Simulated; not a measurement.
# MoNaS2, PBE: a self-consistent calculation at fixed positions

Program: an electronic-structure code (development build), plane waves with its own PAW datasets. The cell is a known structure type with other elements put in, then strained and with its atoms displaced. It was generated, and needn't be a real material.

## Input

Lengths are in Å, energies in eV and positions fractional. Keys for the starting density, mixing and convergence are left out.

```yaml
crystal:
  lattice:
    - [0.050043, -1.919367, 3.044246]
    - [0.954028, -3.614421, -0.00279]
    - [7.066866, -0.039329, 0.089934]
  atoms:
    - { symbol: Mo, position: [0.014274, 0.989758, 0.000516] }
    - { symbol: Na, position: [0.500313, 0.990844, 0.508006] }
    - { symbol: S, position: [0.250846, 0.474417, 0.79226] }
    - { symbol: S, position: [0.735357, 0.532638, 0.20785] }
kpoints:
  mp_grid: { grid: [6, 6, 3], shift: [0.5, 0.0, 0.0] }
magnetization:
  spin_polarized: false
scf:
  occupations: { method: fermi_dirac }
  lower_state_search: "off"
hamiltonian:
  pseudopotentials: { kind: paw }
  xc: pbe
basis:
  ecutwfc: 420
```

## Result

- Free energy: -8249.1981 eV per cell, -2062.2995 eV per atom (its zero depends on the PAW datasets)
- Energy extrapolated to zero smearing: -8249.1321 eV per cell
- Valence electrons: 35
- k-points at the start of the run: 54
- Spin: not polarised

Electrons near each atom are the smooth valence density's integral over a sphere (radii in Å: Mo 1.40, Na 1.40, S 1.32). The spheres may overlap, only waves up to 11 Å⁻¹ are summed, and the values aren't ionic charges.

| Atom | Electrons |
|---|---|
| Mo 1 | 12.48 |
| Na 2 | 8.27 |
| S 3 | 5.43 |
| S 4 | 5.42 |

Long-wave Fourier components of the smooth valence density, as its integral over the cell times exp(-iG·r), in electrons:

| h k l | d, Å | Re | Im |
|---|---|---|---|
| 0 0 1 | 6.765 | 6.68 | 0.38 |
| 0 0 2 | 3.383 | 9.91 | -0.75 |
| 1 1 0 | 3.151 | 0.55 | -0.60 |
| 0 1 1 | 3.150 | 0.82 | 0.46 |
| 0 1 0 | 3.061 | 9.12 | 1.03 |
| 1 1 1 | 3.053 | 9.10 | -0.31 |
| 1 0 0 | 3.051 | 0.85 | -0.71 |
| 1 0 -1 | 2.928 | 9.10 | -0.56 |
| 1 1 -1 | 2.694 | 17.0 | 0.60 |
| 0 1 2 | 2.687 | 17.0 | 0.04 |
| 1 0 1 | 2.655 | 16.8 | -0.80 |
| 0 1 -1 | 2.529 | -1.42 | -0.19 |
| 1 1 2 | 2.518 | -1.27 | 0.04 |
| 1 0 -2 | 2.428 | -1.58 | -1.17 |

This state isn't known to be the ground state.
